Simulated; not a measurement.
# C5SH12, PBEsol: a self-consistent calculation at fixed positions

Program: an electronic-structure code (development build), plane waves with its own PAW datasets. The system is an isolated atom, molecule or cluster in a periodic box.

## Input

Lengths are in Å, energies in eV and positions fractional. Keys for the starting density, mixing and convergence are left out.

```yaml
crystal:
  lattice:
    - [11.172782, 0.0, 0.0]
    - [0.0, 10.233213, 0.0]
    - [0.0, 0.0, 12.999166]
  atoms:
    - { symbol: C, position: [0.572230226, 0.418005237, 0.343532114] }
    - { symbol: S, position: [0.455730481, 0.375886707, 0.42113535] }
    - { symbol: C, position: [0.422213555, 0.53114777, 0.47329015] }
    - { symbol: C, position: [0.487809141, 0.56744299, 0.576693611] }
    - { symbol: C, position: [0.624118914, 0.547148837, 0.545207665] }
    - { symbol: C, position: [0.464723486, 0.456463716, 0.656639994] }
    - { symbol: H, position: [0.575481292, 0.364386809, 0.279312949] }
    - { symbol: H, position: [0.664414866, 0.416754574, 0.388050297] }
    - { symbol: H, position: [0.56931905, 0.51431704, 0.310322453] }
    - { symbol: H, position: [0.452578102, 0.609936797, 0.419785134] }
    - { symbol: H, position: [0.324971468, 0.544089236, 0.487238868] }
    - { symbol: H, position: [0.466323976, 0.64519106, 0.605675283] }
    - { symbol: H, position: [0.654443778, 0.442563713, 0.543032661] }
    - { symbol: H, position: [0.643997751, 0.592192294, 0.479792051] }
    - { symbol: H, position: [0.675028532, 0.601664691, 0.608100406] }
    - { symbol: H, position: [0.480641719, 0.492799405, 0.720687051] }
    - { symbol: H, position: [0.366558169, 0.432405462, 0.649377111] }
    - { symbol: H, position: [0.514437544, 0.35480894, 0.631160909] }
kpoints:
  mp_grid: { grid: [1, 1, 1], shift: [0.0, 0.0, 0.0] }
magnetization:
  spin_polarized: false
scf:
  occupations: { method: fermi_dirac, width: 0.0218 }
  lower_state_search: "off"
hamiltonian:
  pseudopotentials: { kind: paw }
  xc: pbesol
basis:
  ecutwfc: 420
```

## Result

- Free energy: -2305.4942 eV per cell, -128.0830 eV per atom (its zero depends on the PAW datasets)
- Energy extrapolated to zero smearing: -2305.4942 eV per cell
- Valence electrons: 38
- k-points at the start of the run: 1
- Spin: not polarised

Electrons near each atom are the smooth valence density's integral over a sphere (radii in Å: C 1.06, S 1.32, H 0.66). The spheres may overlap, only waves up to 11 Å⁻¹ are summed, and the values aren't ionic charges.

| Atom | Electrons |
|---|---|
| C 1 | 4.67 |
| S 2 | 5.91 |
| C 3 | 4.49 |
| C 4 | 4.70 |
| C 5 | 4.59 |
| C 6 | 4.61 |
| H 7 | 0.99 |
| H 8 | 0.77 |
| H 9 | 0.88 |
| H 10 | 0.84 |
| H 11 | 0.85 |
| H 12 | 1.14 |
| H 13 | 0.83 |
| H 14 | 1.01 |
| H 15 | 0.82 |
| H 16 | 1.11 |
| H 17 | 0.83 |
| H 18 | 0.72 |

Long-wave Fourier components of the smooth valence density, as its integral over the cell times exp(-iG·r), in electrons:

| h k l | d, Å | Re | Im |
|---|---|---|---|
| 0 0 1 | 12.999 | -28.4 | 0.29 |
| 1 0 0 | 11.173 | -31.3 | 1.83 |
| 0 1 0 | 10.233 | -31.4 | -3.47 |
| 1 0 1 | 8.473 | 24.5 | -1.41 |
| 1 0 -1 | 8.473 | 21.4 | -0.71 |
| 0 1 1 | 8.041 | 19.7 | 0.03 |
| 0 1 -1 | 8.041 | 27.2 | 2.10 |
| 1 1 0 | 7.546 | 25.3 | 1.75 |
| 1 -1 0 | 7.546 | 26.2 | -5.05 |
| 1 1 1 | 6.526 | -16.5 | -0.68 |
| 1 1 -1 | 6.526 | -19.8 | 0.21 |
| 1 -1 1 | 6.526 | -24.0 | 4.76 |
| 1 -1 -1 | 6.526 | -15.1 | -0.09 |
| 0 0 2 | 6.500 | 9.31 | -0.78 |

This state isn't known to be the ground state.
